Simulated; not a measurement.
# TePr, r2SCAN: a self-consistent calculation at fixed positions

Program: an electronic-structure code (development build), plane waves with its own PAW datasets. The cell is a known structure type with other elements put in, then strained and with its atoms displaced. It was generated, and needn't be a real material.

## Input

Lengths are in Å, energies in eV and positions fractional. Keys for the starting density, mixing and convergence are left out.

```yaml
crystal:
  lattice:
    - [0.073821, 3.073268, 3.30186]
    - [3.108915, 0.055275, 3.320406]
    - [3.141902, 3.124801, 0.022288]
  atoms:
    - { symbol: Te, position: [0.492875, 0.504862, 0.497645] }
    - { symbol: Pr, position: [0.992415, 0.997028, 0.002866] }
kpoints:
  mp_grid: { grid: [5, 5, 5], shift: [0.0, 0.0, 0.0] }
magnetization:
  spin_polarized: false
scf:
  occupations: { method: gaussian, width: 0.0204 }
  lower_state_search: standard
hamiltonian:
  pseudopotentials: { kind: paw }
  xc: r2scan
basis:
  ecutwfc: 500
```

## Result

- Free energy: -13945.3132 eV per cell, -6972.6566 eV per atom (its zero depends on the PAW datasets)
- Energy extrapolated to zero smearing: -13945.3112 eV per cell
- Valence electrons: 29
- k-points at the start of the run: 63
- Spin: not polarised

Electrons near each atom are the smooth valence density's integral over a sphere (radii in Å: Te 1.40, Pr 1.40). The spheres may overlap, only waves up to 11 Å⁻¹ are summed, and the values aren't ionic charges.

| Atom | Electrons |
|---|---|
| Te 1 | 14.32 |
| Pr 2 | 10.44 |

Long-wave Fourier components of the smooth valence density, as the integral over the cell of the density times exp(-iG·r), in electrons:

| h k l | d, Å | Re | Im |
|---|---|---|---|
| 1 1 1 | 3.696 | -3.90 | 0.03 |
| 0 0 1 | 3.662 | -3.89 | -0.29 |
| 0 1 0 | 3.605 | -3.89 | 0.47 |
| 1 0 0 | 3.578 | -3.88 | -0.15 |
| 1 1 0 | 3.300 | 16.5 | 0.57 |
| 0 1 1 | 3.087 | 15.4 | -0.15 |
| 1 0 1 | 3.070 | 15.3 | 0.74 |
| 1 2 1 | 2.269 | 10.5 | 0.22 |
| 2 1 1 | 2.249 | 10.3 | 0.83 |
| 0 1 -1 | 2.247 | 10.3 | -0.19 |
| 1 0 -1 | 2.240 | 10.2 | 0.43 |
| 1 1 2 | 2.216 | 9.99 | 0.40 |
| 1 -1 0 | 2.140 | 9.44 | 0.57 |
| 2 2 1 | 1.978 | -3.45 | 0.02 |

This state isn't known to be the ground state. Spin polarisation was switched off, and a magnetic state may lie much lower.
